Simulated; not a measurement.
# K3Ag3As2, r2SCAN0: a self-consistent calculation at fixed positions

Program: an electronic-structure code (development build), plane waves with its own PAW datasets. The cell is strained, with displaced atoms. It was generated, and needn't be a real material.

## Input

Lengths are in Å, energies in eV and positions fractional. Keys for the starting density, mixing and convergence are left out.

```yaml
crystal:
  lattice:
    - [3.180921, 5.543642, 0.124461]
    - [-2.876711, 5.368006, 0.193037]
    - [-3.059588, 1.948573, 7.322283]
  atoms:
    - { symbol: K, position: [0.501895, 0.006607, 0.497005] }
    - { symbol: Ag, position: [0.509474, 0.502358, 0.010535] }
    - { symbol: Ag, position: [0.012665, 0.481387, 0.00101] }
    - { symbol: Ag, position: [0.468518, 0.012008, 0.003922] }
    - { symbol: K, position: [0.06476, 0.833352, 0.274604] }
    - { symbol: K, position: [0.922795, 0.166138, 0.719245] }
    - { symbol: As, position: [0.760338, 0.504208, 0.251979] }
    - { symbol: As, position: [0.236066, 0.521892, 0.742639] }
kpoints:
  mp_grid: { grid: [2, 2, 2], shift: [0, 0, 0] }
magnetization:
  spin_polarized: false
scf:
  occupations: { method: gaussian, width: 0.0116 }
hamiltonian:
  pseudopotentials: { kind: paw }
  xc: r2scan0
basis:
  ecutwfc: 500
```

## Result

The hybrid ran on the mesh above. Its free energy and density were then corrected to a 4×4×3 mesh, by adding the change that an r2SCAN run showed between the two meshes.

- Free energy: -37168.0893 eV per cell, -4646.0112 eV per atom (its zero depends on the PAW datasets)
- Valence electrons: 114
- k-points at the start of the run: 8
- Spin: not polarised

Electrons near each atom are the smooth valence density's integral over a sphere (radii in Å: K 1.40, Ag 1.40, As 1.40). The spheres may overlap, only waves up to 11 Å⁻¹ are summed, and the values aren't ionic charges.

| Atom | Electrons |
|---|---|
| K 1 | 7.78 |
| Ag 2 | 18.04 |
| Ag 3 | 18.14 |
| Ag 4 | 18.19 |
| K 5 | 7.83 |
| K 6 | 7.83 |
| As 7 | 14.12 |
| As 8 | 14.09 |

Long-wave Fourier components of the smooth valence density, as the integral over the cell of the density times exp(-iG·r), in electrons:

| h k l | d, Å | Re | Im |
|---|---|---|---|
| 0 0 1 | 7.224 | 41.4 | -1.91 |
| 1 0 0 | 5.269 | -8.43 | -2.96 |
| 1 1 0 | 5.204 | -12.2 | -2.94 |
| 0 1 1 | 5.079 | -13.2 | -1.68 |
| 1 1 1 | 4.985 | -29.6 | -2.87 |
| 1 0 -1 | 4.835 | -30.9 | -4.84 |
| 0 1 0 | 4.572 | -27.4 | -1.02 |
| 1 0 1 | 3.847 | 7.81 | -1.68 |
| 0 1 2 | 3.834 | 5.47 | -2.72 |
| 1 1 -1 | 3.729 | 6.18 | -5.50 |
| 0 0 2 | 3.612 | 14.6 | -3.74 |
| 1 1 2 | 3.494 | -29.0 | -5.08 |
| 1 0 -2 | 3.373 | -30.1 | -4.97 |
| 0 1 -1 | 3.241 | -26.8 | -2.67 |

This state isn't known to be the ground state.
